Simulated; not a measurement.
# S4Ir4, PBE: a self-consistent calculation at fixed positions

Program: an electronic-structure code (development build), plane waves with its own PAW datasets. The cell is a known structure type with other elements put in, at an estimated volume. It was generated, and needn't be a real material.

## Input

Lengths are in Å, energies in eV and positions fractional. Keys for the starting density, mixing and convergence are left out.

```yaml
crystal:
  lattice:
    - [10.100958, 0.0, 0.0]
    - [0.0, 3.513796, 0.0]
    - [0.0, 0.0, 4.143118]
  atoms:
    - { symbol: S, position: [0.8495, 0.25, 0.5023] }
    - { symbol: S, position: [0.6505, 0.75, 0.0023] }
    - { symbol: S, position: [0.3495, 0.25, 0.9977] }
    - { symbol: S, position: [0.1505, 0.75, 0.4977] }
    - { symbol: Ir, position: [0.1221, 0.25, 0.1277] }
    - { symbol: Ir, position: [0.3779, 0.75, 0.6277] }
    - { symbol: Ir, position: [0.6221, 0.25, 0.3723] }
    - { symbol: Ir, position: [0.8779, 0.75, 0.8723] }
kpoints:
  mp_grid: { grid: [2, 5, 4], shift: [0.0, 0.0, 0.5] }
magnetization:
  spin_polarized: false
scf:
  occupations: { method: fermi_dirac }
  lower_state_search: "off"
hamiltonian:
  pseudopotentials: { kind: paw }
  xc: pbe
basis:
  ecutwfc: 420
```

## Result

- Free energy: -51346.2972 eV per cell, -6418.2871 eV per atom (its zero depends on the PAW datasets)
- Energy extrapolated to zero smearing: -51346.1900 eV per cell
- Valence electrons: 92
- k-points at the start of the run: 12
- Spin: not polarised

Electrons near each atom are the smooth valence density's integral over a sphere (radii in Å: S 1.32, Ir 1.40). The spheres may overlap, only waves up to 11 Å⁻¹ are summed, and the values aren't ionic charges.

| Atom | Electrons |
|---|---|
| S 1 | 5.45 |
| S 2 | 5.45 |
| S 3 | 5.45 |
| S 4 | 5.45 |
| Ir 5 | 15.87 |
| Ir 6 | 15.87 |
| Ir 7 | 15.87 |
| Ir 8 | 15.87 |

Long-wave Fourier components of the smooth valence density, as its integral over the cell times exp(-iG·r), in electrons:

| h k l | d, Å | Re | Im |
|---|---|---|---|
| 2 0 0 | 5.051 | -3.56 | 0.00 |
| 1 0 1 | 3.833 | 15.8 | 0.00 |
| 1 0 -1 | 3.833 | 15.8 | 0.00 |
| 2 0 1 | 3.203 | -30.6 | 0.00 |
| 2 0 -1 | 3.203 | 30.6 | 0.00 |
| 2 1 0 | 2.884 | -29.2 | 0.00 |
| 2 -1 0 | 2.884 | 29.2 | 0.00 |
| 0 1 1 | 2.680 | -25.3 | 0.00 |
| 0 1 -1 | 2.680 | 25.3 | 0.00 |
| 3 0 1 | 2.613 | -8.47 | 0.00 |
| 3 0 -1 | 2.613 | -8.47 | 0.00 |
| 1 1 1 | 2.590 | -22.3 | 0.00 |
| 1 1 -1 | 2.590 | -22.3 | 0.00 |
| 1 -1 1 | 2.590 | 22.3 | 0.00 |

This state isn't known to be the ground state.
